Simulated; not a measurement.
# B4V10Re2, PBE: a self-consistent calculation at fixed positions

Program: an electronic-structure code (development build), plane waves with its own PAW datasets. The cell is a known structure type with other elements put in, at an estimated volume. It was generated, and needn't be a real material.

## Input

Lengths are in Å, energies in eV and positions fractional. Keys for the starting density, mixing and convergence are left out.

```yaml
crystal:
  lattice:
    - [0.0, 5.784994, 0.0]
    - [5.784994, 0.0, 0.0]
    - [2.892497, 2.892497, -5.37178]
  atoms:
    - { symbol: B, position: [0.875, 0.375, 0.0] }
    - { symbol: B, position: [0.375, 0.125, 0.0] }
    - { symbol: B, position: [0.125, 0.625, 0.0] }
    - { symbol: B, position: [0.625, 0.875, 0.0] }
    - { symbol: V, position: [0.0, 0.0, 0.0] }
    - { symbol: V, position: [0.5, 0.5, 0.0] }
    - { symbol: V, position: [0.803, 0.303, 0.714] }
    - { symbol: V, position: [0.303, 0.483, 0.714] }
    - { symbol: V, position: [0.483, 0.983, 0.714] }
    - { symbol: V, position: [0.983, 0.803, 0.714] }
    - { symbol: V, position: [0.697, 0.517, 0.286] }
    - { symbol: V, position: [0.197, 0.697, 0.286] }
    - { symbol: V, position: [0.017, 0.197, 0.286] }
    - { symbol: V, position: [0.517, 0.017, 0.286] }
    - { symbol: Re, position: [0.25, 0.25, 0.5] }
    - { symbol: Re, position: [0.75, 0.75, 0.5] }
kpoints:
  mp_grid: { grid: [4, 4, 4], shift: [0.0, 0.0, 0.5] }
magnetization:
  spin_polarized: false
scf:
  occupations: { method: fermi_dirac }
  lower_state_search: "off"
hamiltonian:
  pseudopotentials: { kind: paw }
  xc: pbe
basis:
  ecutwfc: 420
```

## Result

- Free energy: -51487.8503 eV per cell, -3217.9906 eV per atom (its zero depends on the PAW datasets)
- Energy extrapolated to zero smearing: -51487.6346 eV per cell
- Valence electrons: 172
- k-points at the start of the run: 11
- Spin: not polarised

Electrons near each atom are the smooth valence density's integral over a sphere (radii in Å: B 1.15, V 1.40, Re 1.40). The spheres may overlap, only waves up to 11 Å⁻¹ are summed, and the values aren't ionic charges.

| Atom | Electrons |
|---|---|
| B 1 | 3.07 |
| B 2 | 3.07 |
| B 3 | 3.07 |
| B 4 | 3.07 |
| V 5 | 12.84 |
| V 6 | 12.84 |
| V 7 | 12.78 |
| V 8 | 12.78 |
| V 9 | 12.78 |
| V 10 | 12.78 |
| V 11 | 12.78 |
| V 12 | 12.78 |
| V 13 | 12.78 |
| V 14 | 12.78 |
| Re 15 | 14.39 |
| Re 16 | 14.39 |

Long-wave Fourier components of the smooth valence density, as its integral over the cell times exp(-iG·r), in electrons:

| h k l | d, Å | Re | Im |
|---|---|---|---|
| 0 0 1 | 5.372 | -12.8 | 0.00 |
| 1 1 1 | 4.091 | 14.5 | 0.00 |
| 1 -1 0 | 4.091 | 14.5 | 0.00 |
| 1 1 0 | 3.254 | 1.19 | 0.00 |
| 1 1 2 | 3.254 | 1.19 | 0.00 |
| 1 -1 1 | 3.254 | 1.19 | 0.00 |
| 1 -1 -1 | 3.254 | 1.19 | 0.00 |
| 0 2 1 | 2.893 | 4.43 | 0.00 |
| 2 0 1 | 2.893 | 4.43 | 0.00 |
| 0 0 2 | 2.686 | -20.6 | 0.00 |
| 0 2 0 | 2.547 | 6.61 | 0.00 |
| 0 2 2 | 2.547 | 6.61 | 0.00 |
| 2 0 0 | 2.547 | 6.61 | 0.00 |
| 2 0 2 | 2.547 | 6.61 | 0.00 |

This state isn't known to be the ground state.
